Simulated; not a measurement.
# Au2Ca2Bi2, r2SCAN: a self-consistent calculation at fixed positions

Program: an electronic-structure code (development build), plane waves with its own PAW datasets. The cell is a crystal's, with a point defect. It was generated, and needn't be a real material.

## Input

Lengths are in Å, energies in eV and positions fractional. Keys for the starting density, mixing and convergence are left out.

```yaml
crystal:
  lattice:
    - [-6.979373, 3.460296, 3.475879]
    - [3.476737, -0.001853, 3.451834]
    - [3.478166, 3.440537, -0.003282]
  atoms:
    - { symbol: Au, position: [0.002231, 0.994004, 0.008203] }
    - { symbol: Ca, position: [0.531789, 0.515693, 0.496261] }
    - { symbol: Au, position: [0.134661, 0.391095, 0.35705] }
    - { symbol: Ca, position: [0.606281, 0.858226, 0.85399] }
    - { symbol: Bi, position: [0.262939, 0.736763, 0.757055] }
    - { symbol: Bi, position: [0.7891, 0.269086, 0.254542] }
kpoints:
  mp_grid: { grid: [3, 4, 4], shift: [0.0, 0.5, 0.5] }
magnetization:
  spin_polarized: false
scf:
  occupations: { method: cold, width: 0.1743 }
  lower_state_search: "off"
hamiltonian:
  pseudopotentials: { kind: paw }
  xc: r2scan
basis:
  ecutwfc: 500
```

## Result

- Free energy: -54791.7628 eV per cell, -9131.9605 eV per atom (its zero depends on the PAW datasets)
- Energy extrapolated to zero smearing: -54791.7624 eV per cell
- Valence electrons: 88
- k-points at the start of the run: 24
- Spin: not polarised

Electrons near each atom are the smooth valence density's integral over a sphere (radii in Å: Au 1.40, Ca 1.40, Bi 1.40). The spheres may overlap, only waves up to 11 Å⁻¹ are summed, and the values aren't ionic charges.

| Atom | Electrons |
|---|---|
| Au 1 | 17.68 |
| Ca 2 | 8.49 |
| Au 3 | 17.81 |
| Ca 4 | 8.71 |
| Bi 5 | 12.91 |
| Bi 6 | 12.95 |

Long-wave Fourier components of the smooth valence density, as the integral over the cell of the density times exp(-iG·r), in electrons:

| h k l | d, Å | Re | Im |
|---|---|---|---|
| 1 0 0 | 8.021 | 15.9 | -6.53 |
| 1 -1 -1 | 4.187 | 2.47 | -4.42 |
| 0 1 0 | 4.167 | -1.32 | -2.51 |
| 0 0 1 | 4.157 | 3.04 | -6.79 |
| 2 0 0 | 4.010 | 1.25 | -17.4 |
| 1 0 -1 | 3.997 | 3.31 | 22.5 |
| 1 -1 0 | 3.994 | 0.21 | 22.6 |
| 0 1 1 | 3.992 | -0.98 | 21.3 |
| 2 -1 -1 | 3.483 | 17.3 | -5.23 |
| 1 1 0 | 3.459 | 17.6 | -3.93 |
| 1 0 1 | 3.446 | 17.7 | -7.69 |
| 2 0 -1 | 3.187 | 11.3 | 5.32 |
| 2 -1 0 | 3.181 | 11.2 | 5.00 |
| 1 1 1 | 3.169 | 10.7 | 4.70 |

This state isn't known to be the ground state.
